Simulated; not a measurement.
# O7Cu3CrBa2, a composed functional +U: a self-consistent calculation at fixed positions

Program: an electronic-structure code (development build), plane waves with its own PAW datasets. The cell is a known structure type with other elements put in, at an estimated volume. It was generated, and needn't be a real material.

## Input

Lengths are in Å, energies in eV and positions fractional. Keys for the starting density, mixing and convergence are left out.

```yaml
crystal:
  lattice:
    - [3.75590349, 0.0, 0.0]
    - [0.0, 3.81489631, 0.0]
    - [0.0, 0.0, 11.46632153]
  atoms:
    - { symbol: O, position: [0.0, 0.5, 0.372] }
    - { symbol: O, position: [0.0, 0.5, 0.628] }
    - { symbol: Cu, position: [0.0, 0.0, 0.0] }
    - { symbol: Cr, position: [0.5, 0.5, 0.5] }
    - { symbol: Cu, position: [0.0, 0.0, 0.354] }
    - { symbol: Cu, position: [0.0, 0.0, 0.646] }
    - { symbol: O, position: [0.5, 0.0, 0.389] }
    - { symbol: O, position: [0.5, 0.0, 0.611] }
    - { symbol: O, position: [0.0, 0.5, 0.0] }
    - { symbol: O, position: [0.0, 0.0, 0.157] }
    - { symbol: O, position: [0.0, 0.0, 0.843] }
    - { symbol: Ba, position: [0.5, 0.5, 0.183] }
    - { symbol: Ba, position: [0.5, 0.5, 0.817] }
kpoints:
  mp_grid: { grid: [5, 5, 2], shift: [0.0, 0.0, 0.5] }
magnetization:
  spin_polarized: false
scf:
  occupations: { method: fermi_dirac }
  lower_state_search: "off"
hamiltonian:
  pseudopotentials: { kind: paw }
  xc: { exchange: { pbe: 0.71, rpw86: 0.29 }, correlation: pbesol }
  hubbard:
    projectors: all-electron-ortho-atomic
    sites: [{ species: Cu, l: d, u_eff: 4.56 }]
basis:
  ecutwfc: 420
```

## Result

- Free energy: -39246.2257 eV per cell, -3018.9404 eV per atom (its zero depends on the PAW datasets)
- Energy extrapolated to zero smearing: -39246.0628 eV per cell
- Valence electrons: 133
- k-points at the start of the run: 9
- Spin: not polarised

Electrons near each atom are the smooth valence density's integral over a sphere (radii in Å: O 0.95, Cu 1.40, Cr 1.40, Ba 1.40). The spheres may overlap, only waves up to 11 Å⁻¹ are summed, and the values aren't ionic charges.

| Atom | Electrons |
|---|---|
| O 1 | 5.61 |
| O 2 | 5.61 |
| Cu 3 | 19.77 |
| Cr 4 | 12.84 |
| Cu 5 | 19.34 |
| Cu 6 | 19.34 |
| O 7 | 5.61 |
| O 8 | 5.61 |
| O 9 | 5.63 |
| O 10 | 5.68 |
| O 11 | 5.68 |
| Ba 12 | 7.42 |
| Ba 13 | 7.42 |

Eigenvalues of the Hubbard occupation matrices (for one spin):

- Cu 3 3d: 0.72 0.97 0.99 1.00 1.00
- Cu 5 3d: 0.78 0.97 0.99 0.99 0.99
- Cu 6 3d: 0.78 0.97 0.99 0.99 0.99

Long-wave Fourier components of the smooth valence density, as its integral over the cell times exp(-iG·r), in electrons:

| h k l | d, Å | Re | Im |
|---|---|---|---|
| 0 0 1 | 11.466 | -14.8 | 0.00 |
| 0 0 2 | 5.733 | 13.6 | 0.00 |
| 0 0 3 | 3.822 | 32.5 | 0.00 |
| 0 1 0 | 3.815 | 32.1 | 0.00 |
| 1 0 0 | 3.756 | 42.4 | 0.00 |
| 0 1 1 | 3.620 | 2.83 | 0.00 |
| 0 1 -1 | 3.620 | 2.83 | 0.00 |
| 1 0 1 | 3.569 | 14.3 | 0.00 |
| 1 0 -1 | 3.569 | 14.3 | 0.00 |
| 0 1 2 | 3.176 | -3.83 | 0.00 |
| 0 1 -2 | 3.176 | -3.83 | 0.00 |
| 1 0 2 | 3.142 | 1.54 | 0.00 |
| 1 0 -2 | 3.142 | 1.54 | 0.00 |
| 0 0 4 | 2.867 | -20.6 | 0.00 |

This state isn't known to be the ground state.
